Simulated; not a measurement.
# SnRb2I6, a composed functional: a self-consistent calculation at fixed positions

Program: an electronic-structure code (development build), plane waves with its own PAW datasets. The cell is a slab in vacuum. It was generated, and needn't be a real material.

## Input

Lengths are in Å, energies in eV and positions fractional. Keys for the starting density, mixing and convergence are left out.

```yaml
crystal:
  lattice:
    - [8.111659, 0.0, 0.0]
    - [-4.50125, -7.031821, 0.0]
    - [0.0, 0.0, 20.3756707]
  atoms:
    - { symbol: Sn, position: [0.805835, 0.166728, 0.49576003] }
    - { symbol: Rb, position: [0.487802, 0.501866, 0.58283582] }
    - { symbol: Rb, position: [0.155281, 0.840054, 0.41716418] }
    - { symbol: I, position: [0.964436, 0.00025, 0.57851305] }
    - { symbol: I, position: [0.972746, 0.500736, 0.58122411] }
    - { symbol: I, position: [0.668447, 0.332088, 0.42259408] }
    - { symbol: I, position: [0.659782, 0.833522, 0.42060918] }
    - { symbol: I, position: [0.162955, 0.340904, 0.41853876] }
    - { symbol: I, position: [0.486616, 0.007654, 0.58130341] }
kpoints:
  mp_grid: { grid: [3, 3, 1], shift: [0.0, 0.0, 0.0] }
magnetization:
  spin_polarized: false
scf:
  occupations: { method: fermi_dirac }
  lower_state_search: "off"
hamiltonian:
  pseudopotentials: { kind: paw }
  xc:
    exchange: { pbe: { weight: 1.0, kappa: 1.239, mu: 0.1985 } }
    correlation: pbe
efield:
  axis: 3
  dipole_correction: true
basis:
  ecutwfc: 420
```

## Result

- Free energy: -57530.7372 eV per cell, -6392.3041 eV per atom (its zero depends on the PAW datasets)
- Energy extrapolated to zero smearing: -57530.7274 eV per cell
- Valence electrons: 134
- k-points at the start of the run: 5
- Spin: not polarised

Electrons near each atom are the smooth valence density's integral over a sphere (radii in Å: Sn 1.40, Rb 1.40, I 1.40). The spheres may overlap, only waves up to 11 Å⁻¹ are summed, and the values aren't ionic charges.

| Atom | Electrons |
|---|---|
| Sn 1 | 12.17 |
| Rb 2 | 7.43 |
| Rb 3 | 7.43 |
| I 4 | 15.11 |
| I 5 | 15.11 |
| I 6 | 15.16 |
| I 7 | 15.12 |
| I 8 | 15.11 |
| I 9 | 15.12 |

Long-wave Fourier components of the smooth valence density, as its integral over the cell times exp(-iG·r), in electrons:

| h k l | d, Å | Re | Im |
|---|---|---|---|
| 0 0 1 | 20.376 | -117 | -0.09 |
| 0 0 2 | 10.188 | 73.5 | 0.34 |
| 1 -1 0 | 7.216 | -13.0 | 16.5 |
| 0 1 0 | 7.032 | 9.88 | -18.0 |
| 1 0 0 | 6.832 | 8.06 | 22.6 |
| 1 -1 1 | 6.802 | 16.6 | -20.7 |
| 1 -1 -1 | 6.802 | 7.73 | -9.90 |
| 0 0 3 | 6.792 | -18.3 | -0.84 |
| 0 1 1 | 6.647 | -12.5 | 22.3 |
| 0 1 -1 | 6.647 | -6.27 | 11.5 |
| 1 0 1 | 6.477 | -6.16 | -16.5 |
| 1 0 -1 | 6.477 | -8.74 | -25.9 |
| 1 -1 2 | 5.889 | -17.2 | 21.2 |
| 1 -1 -2 | 5.889 | -2.36 | 3.25 |

This state isn't known to be the ground state.
